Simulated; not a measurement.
# K2AlF6Mo, r2SCAN: a self-consistent calculation at fixed positions

Program: an electronic-structure code (development build), plane waves with its own PAW datasets. The cell is a crystal's, with a point defect. It was generated, and needn't be a real material.

## Input

Lengths are in Å, energies in eV and positions fractional. Keys for the starting density, mixing and convergence are left out.

```yaml
crystal:
  lattice:
    - [0.051295, 4.160211, 4.114493]
    - [4.204343, 0.079305, 4.086483]
    - [4.290275, 4.218133, -0.006627]
  atoms:
    - { symbol: K, position: [0.240455, 0.2796, 0.217263] }
    - { symbol: K, position: [0.785674, 0.699477, 0.748577] }
    - { symbol: Al, position: [0.535108, 0.510645, 0.465799] }
    - { symbol: F, position: [0.768587, 0.253353, 0.218121] }
    - { symbol: F, position: [0.244804, 0.76054, 0.250534] }
    - { symbol: F, position: [0.210501, 0.757982, 0.752264] }
    - { symbol: F, position: [0.748901, 0.268717, 0.740143] }
    - { symbol: F, position: [0.239943, 0.232426, 0.759807] }
    - { symbol: F, position: [0.770132, 0.768134, 0.245632] }
    - { symbol: Mo, position: [0.008312, 0.97413, 0.013682] }
kpoints:
  mp_grid: { grid: [4, 4, 4], shift: [0.0, 0.5, 0.5] }
magnetization:
  spin_polarized: false
scf:
  occupations: { method: fermi_dirac, width: 0.0419 }
  lower_state_search: "off"
hamiltonian:
  pseudopotentials: { kind: paw }
  xc: r2scan
basis:
  ecutwfc: 500
```

## Result

- Free energy: -13455.4034 eV per cell, -1345.5403 eV per atom (its zero depends on the PAW datasets)
- Energy extrapolated to zero smearing: -13455.3500 eV per cell
- Valence electrons: 77
- k-points at the start of the run: 32
- Spin: not polarised

Electrons near each atom are the smooth valence density's integral over a sphere (radii in Å: K 1.40, Al 1.40, F 0.96, Mo 1.40). The spheres may overlap, only waves up to 11 Å⁻¹ are summed, and the values aren't ionic charges.

| Atom | Electrons |
|---|---|
| K 1 | 7.84 |
| K 2 | 7.86 |
| Al 3 | 2.13 |
| F 4 | 6.77 |
| F 5 | 6.79 |
| F 6 | 6.76 |
| F 7 | 6.75 |
| F 8 | 6.76 |
| F 9 | 6.87 |
| Mo 10 | 13.35 |

Long-wave Fourier components of the smooth valence density, as its integral over the cell times exp(-iG·r), in electrons:

| h k l | d, Å | Re | Im |
|---|---|---|---|
| 0 0 1 | 4.857 | 12.2 | -0.87 |
| 1 1 1 | 4.847 | 10.8 | 0.10 |
| 1 0 0 | 4.770 | 14.9 | -0.36 |
| 0 1 0 | 4.727 | 6.98 | 1.51 |
| 0 1 1 | 4.220 | 11.2 | -2.96 |
| 1 0 1 | 4.148 | 10.8 | -0.93 |
| 1 1 0 | 4.104 | 10.9 | 0.88 |
| 1 1 2 | 3.008 | 7.24 | -1.37 |
| 1 0 -1 | 2.954 | 7.43 | -1.47 |
| 1 2 1 | 2.930 | 6.75 | 0.99 |
| 2 1 1 | 2.925 | 6.80 | 2.86 |
| 1 -1 0 | 2.911 | 6.04 | -5.62 |
| 0 1 -1 | 2.909 | 6.13 | 1.14 |
| 0 1 2 | 2.562 | 3.96 | -0.33 |

This state isn't known to be the ground state.
